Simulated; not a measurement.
# Ru2PdRhAs2, PBE: a self-consistent calculation at fixed positions

Program: an electronic-structure code (development build), plane waves with its own PAW datasets. The cell is a crystal's, with a point defect. It was generated, and needn't be a real material.

## Input

Lengths are in Å, energies in eV and positions fractional. Keys for the starting density, mixing and convergence are left out.

```yaml
crystal:
  lattice:
    - [3.554882, -0.015965, 0.007679]
    - [-0.015965, 3.647906, 0.012856]
    - [0.01332, 0.0223, 6.70293]
  atoms:
    - { symbol: Ru, position: [0.75568, 0.250532, 0.991917] }
    - { symbol: Ru, position: [0.249564, 0.758205, 0.003243] }
    - { symbol: Pd, position: [0.245749, 0.242123, 0.357997] }
    - { symbol: Rh, position: [0.744696, 0.771201, 0.625885] }
    - { symbol: As, position: [0.254863, 0.255069, 0.755555] }
    - { symbol: As, position: [0.749441, 0.770908, 0.243599] }
kpoints:
  mp_grid: { grid: [5, 5, 3], shift: [0.5, 0.5, 0.5] }
magnetization:
  spin_polarized: false
scf:
  occupations: { method: fermi_dirac }
  lower_state_search: "off"
hamiltonian:
  pseudopotentials: { kind: paw }
  xc: pbe
basis:
  ecutwfc: 420
```

## Result

- Free energy: -34845.1368 eV per cell, -5807.5228 eV per atom (its zero depends on the PAW datasets)
- Energy extrapolated to zero smearing: -34845.0396 eV per cell
- Valence electrons: 97
- k-points at the start of the run: 38
- Spin: not polarised

Electrons near each atom are the smooth valence density's integral over a sphere (radii in Å: Ru 1.40, Pd 1.40, Rh 1.40, As 1.40). The spheres may overlap, only waves up to 11 Å⁻¹ are summed, and the values aren't ionic charges.

| Atom | Electrons |
|---|---|
| Ru 1 | 15.78 |
| Ru 2 | 15.77 |
| Pd 3 | 17.34 |
| Rh 4 | 16.18 |
| As 5 | 14.69 |
| As 6 | 14.71 |

Long-wave Fourier components of the smooth valence density, as its integral over the cell times exp(-iG·r), in electrons:

| h k l | d, Å | Re | Im |
|---|---|---|---|
| 0 0 1 | 6.703 | 8.59 | -1.37 |
| 0 1 0 | 3.648 | 3.98 | -1.15 |
| 1 0 0 | 3.555 | -0.01 | -0.96 |
| 0 0 2 | 3.351 | -2.98 | 1.19 |
| 0 1 1 | 3.213 | 3.13 | -1.28 |
| 0 1 -1 | 3.195 | -4.92 | 0.95 |
| 1 0 1 | 3.146 | 3.01 | -1.01 |
| 1 0 -1 | 3.135 | -2.13 | 0.56 |
| 1 -1 0 | 2.557 | 20.5 | 2.34 |
| 1 1 0 | 2.535 | -20.4 | 1.12 |
| 0 1 2 | 2.476 | 20.3 | 1.23 |
| 0 1 -2 | 2.459 | -21.3 | 2.90 |
| 1 0 2 | 2.444 | 18.9 | 2.48 |
| 1 0 -2 | 2.433 | -17.8 | 1.35 |

This state isn't known to be the ground state.
